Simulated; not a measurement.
# SbCdTa, r2SCAN: a self-consistent calculation at fixed positions

Program: an electronic-structure code (development build), plane waves with its own PAW datasets. The cell is a known structure type with other elements put in, then strained and with its atoms displaced. It was generated, and needn't be a real material.

## Input

Lengths are in Å, energies in eV and positions fractional. Keys for the starting density, mixing and convergence are left out.

```yaml
crystal:
  lattice:
    - [-0.075378, 3.186287, 3.126918]
    - [3.092045, -0.030485, 3.082026]
    - [3.115159, 3.16451, -0.0536]
  atoms:
    - { symbol: Sb, position: [0.956325, 0.006794, 0.066495] }
    - { symbol: Cd, position: [0.568446, 0.503148, 0.467918] }
    - { symbol: Ta, position: [0.301421, 0.256317, 0.233106] }
kpoints:
  mp_grid: { grid: [5, 5, 5], shift: [0.5, 0.5, 0.5] }
magnetization:
  spin_polarized: false
scf:
  occupations: { method: fermi_dirac }
  lower_state_search: "off"
hamiltonian:
  pseudopotentials: { kind: paw }
  xc: r2scan
basis:
  ecutwfc: 500
```

## Result

- Free energy: -24708.3891 eV per cell, -8236.1297 eV per atom (its zero depends on the PAW datasets)
- Energy extrapolated to zero smearing: -24708.3425 eV per cell
- Valence electrons: 48
- k-points at the start of the run: 63
- Spin: not polarised

Electrons near each atom are the smooth valence density's integral over a sphere (radii in Å: Sb 1.40, Cd 1.40, Ta 1.40). The spheres may overlap, only waves up to 11 Å⁻¹ are summed, and the values aren't ionic charges.

| Atom | Electrons |
|---|---|
| Sb 1 | 13.53 |
| Cd 2 | 19.13 |
| Ta 3 | 11.52 |

Long-wave Fourier components of the smooth valence density, as its integral over the cell times exp(-iG·r), in electrons:

| h k l | d, Å | Re | Im |
|---|---|---|---|
| 1 0 0 | 3.697 | -6.44 | 1.43 |
| 0 0 1 | 3.663 | -4.51 | -15.2 |
| 0 1 0 | 3.626 | -5.12 | -8.12 |
| 1 1 1 | 3.580 | -2.49 | 9.43 |
| 1 0 1 | 3.190 | 16.0 | -2.97 |
| 0 1 1 | 3.140 | 15.0 | -2.12 |
| 1 1 0 | 3.130 | 14.9 | -1.37 |
| 1 -1 0 | 2.257 | 20.1 | -3.31 |
| 1 0 -1 | 2.252 | 17.6 | -3.74 |
| 0 1 -1 | 2.238 | 20.8 | -0.48 |
| 2 1 1 | 2.231 | 18.2 | -8.24 |
| 1 1 2 | 2.220 | 20.1 | -4.90 |
| 1 2 1 | 2.183 | 20.1 | -5.38 |
| 2 0 1 | 1.931 | 0.06 | 8.77 |

This state isn't known to be the ground state.
